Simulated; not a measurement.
# O, PBE: a self-consistent calculation at fixed positions

Program: an electronic-structure code (development build), plane waves with its own PAW datasets. The system is an isolated atom, molecule or cluster in a periodic box.

## Input

Lengths are in Å, energies in eV and positions fractional. Keys for the starting density, mixing and convergence are left out.

```yaml
crystal:
  lattice:
    - [7.555302, 0.0, 0.0]
    - [0.0, 6.84183, 0.0]
    - [0.0, 0.0, 9.387134]
  atoms:
    - { symbol: O, position: [0.431866, 0.801093, 0.48209] }
kpoints:
  mp_grid: { grid: [1, 1, 1], shift: [0.0, 0.0, 0.0] }
magnetization:
  spin_polarized: false
scf:
  occupations: { method: fermi_dirac }
  lower_state_search: "off"
hamiltonian:
  pseudopotentials: { kind: paw }
  xc: pbe
basis:
  ecutwfc: 420
```

## Result

- Free energy: -560.3380 eV per cell, -560.3380 eV per atom (its zero depends on the PAW datasets)
- Energy extrapolated to zero smearing: -560.1471 eV per cell
- Valence electrons: 6
- k-points at the start of the run: 1
- Spin: not polarised

Electrons near each atom are the smooth valence density's integral over a sphere (radii in Å: O 0.95). The spheres may overlap, only waves up to 11 Å⁻¹ are summed, and the values aren't ionic charges.

| Atom | Electrons |
|---|---|
| O 1 | 5.00 |

Long-wave Fourier components of the smooth valence density, as its integral over the cell times exp(-iG·r), in electrons:

| h k l | d, Å | Re | Im |
|---|---|---|---|
| 0 0 1 | 9.387 | -5.72 | -0.65 |
| 1 0 0 | 7.555 | -5.13 | -2.34 |
| 0 1 0 | 6.842 | 1.76 | 5.28 |
| 1 0 1 | 5.886 | 4.65 | 2.79 |
| 1 0 -1 | 5.886 | 5.16 | 1.68 |
| 0 1 1 | 5.529 | -1.11 | -5.24 |
| 0 1 -1 | 5.529 | -2.25 | -4.86 |
| 1 1 0 | 5.071 | 0.56 | -5.21 |
| 1 -1 0 | 5.071 | -3.57 | 3.84 |
| 0 0 2 | 4.694 | 5.00 | 1.14 |
| 1 1 1 | 4.462 | -1.10 | 4.93 |
| 1 1 -1 | 4.462 | 0.03 | 5.05 |
| 1 -1 1 | 4.462 | 3.83 | -3.29 |
| 1 -1 -1 | 4.462 | 3.00 | -4.06 |

This state isn't known to be the ground state.
